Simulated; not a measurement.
# Te4S6, a composed functional: a self-consistent calculation at fixed positions

Program: an electronic-structure code (development build), plane waves with its own PAW datasets. The cell is a known structure type with other elements put in, at an estimated volume. It was generated, and needn't be a real material.

## Input

Lengths are in Å, energies in eV and positions fractional. Keys for the starting density, mixing and convergence are left out.

```yaml
crystal:
  lattice:
    - [6.844972, 0.0, 0.0]
    - [-3.422486, 5.927927, 0.0]
    - [-3.422486, 1.975976, 6.110158]
  atoms:
    - { symbol: Te, position: [0.355, 0.645, 0.065] }
    - { symbol: Te, position: [0.145, 0.855, 0.435] }
    - { symbol: Te, position: [0.645, 0.355, 0.935] }
    - { symbol: Te, position: [0.855, 0.145, 0.565] }
    - { symbol: S, position: [0.56, 0.75, 0.75] }
    - { symbol: S, position: [0.25, 0.06, 0.75] }
    - { symbol: S, position: [0.94, 0.44, 0.75] }
    - { symbol: S, position: [0.44, 0.25, 0.25] }
    - { symbol: S, position: [0.75, 0.94, 0.25] }
    - { symbol: S, position: [0.06, 0.56, 0.25] }
kpoints:
  mp_grid: { grid: [2, 2, 2], shift: [0, 0, 0] }
magnetization:
  spin_polarized: false
scf:
  occupations: { method: fermi_dirac }
hamiltonian:
  pseudopotentials: { kind: paw }
  xc: { preset: r2scan0, exx: 0.082 }
total_charge: -2
basis:
  ecutwfc: 500
```

## Result

The hybrid ran on the mesh above. Its free energy and density were then corrected to a 3×3×3 mesh, by adding the change that an r2SCAN run showed between the two meshes.

- Free energy: -33392.5486 eV per cell, -3339.2549 eV per atom (its zero depends on the PAW datasets)
- Valence electrons: 102
- k-points at the start of the run: 4
- Spin: not polarised

Electrons near each atom are the smooth valence density's integral over a sphere (radii in Å: Te 1.40, S 1.32). The spheres may overlap, only waves up to 11 Å⁻¹ are summed, and the values aren't ionic charges.

| Atom | Electrons |
|---|---|
| Te 1 | 14.07 |
| Te 2 | 14.07 |
| Te 3 | 14.07 |
| Te 4 | 14.07 |
| S 5 | 5.33 |
| S 6 | 5.33 |
| S 7 | 5.33 |
| S 8 | 5.33 |
| S 9 | 5.33 |
| S 10 | 5.33 |

Long-wave Fourier components of the smooth valence density, as its integral over the cell times exp(-iG·r), in electrons:

| h k l | d, Å | Re | Im |
|---|---|---|---|
| 1 -1 0 | 4.978 | -15.0 | 0.00 |
| 0 1 1 | 4.978 | -15.0 | 0.00 |
| 1 0 -1 | 4.978 | -15.0 | 0.00 |
| 0 1 -1 | 3.626 | -35.7 | 0.00 |
| 1 0 1 | 3.626 | -35.7 | 0.00 |
| 1 -1 -2 | 3.626 | -35.7 | 0.00 |
| 1 1 0 | 3.422 | 31.9 | 0.00 |
| 1 -2 -1 | 3.422 | 31.9 | 0.00 |
| 2 -1 -1 | 3.422 | 31.9 | 0.00 |
| 0 0 2 | 3.055 | 9.97 | 0.00 |
| 1 1 -1 | 2.986 | -13.2 | 0.00 |
| 1 1 1 | 2.986 | 13.2 | 0.00 |
| 1 -2 0 | 2.986 | 13.2 | 0.00 |
| 1 -2 -2 | 2.986 | -13.2 | 0.00 |

This state isn't known to be the ground state.
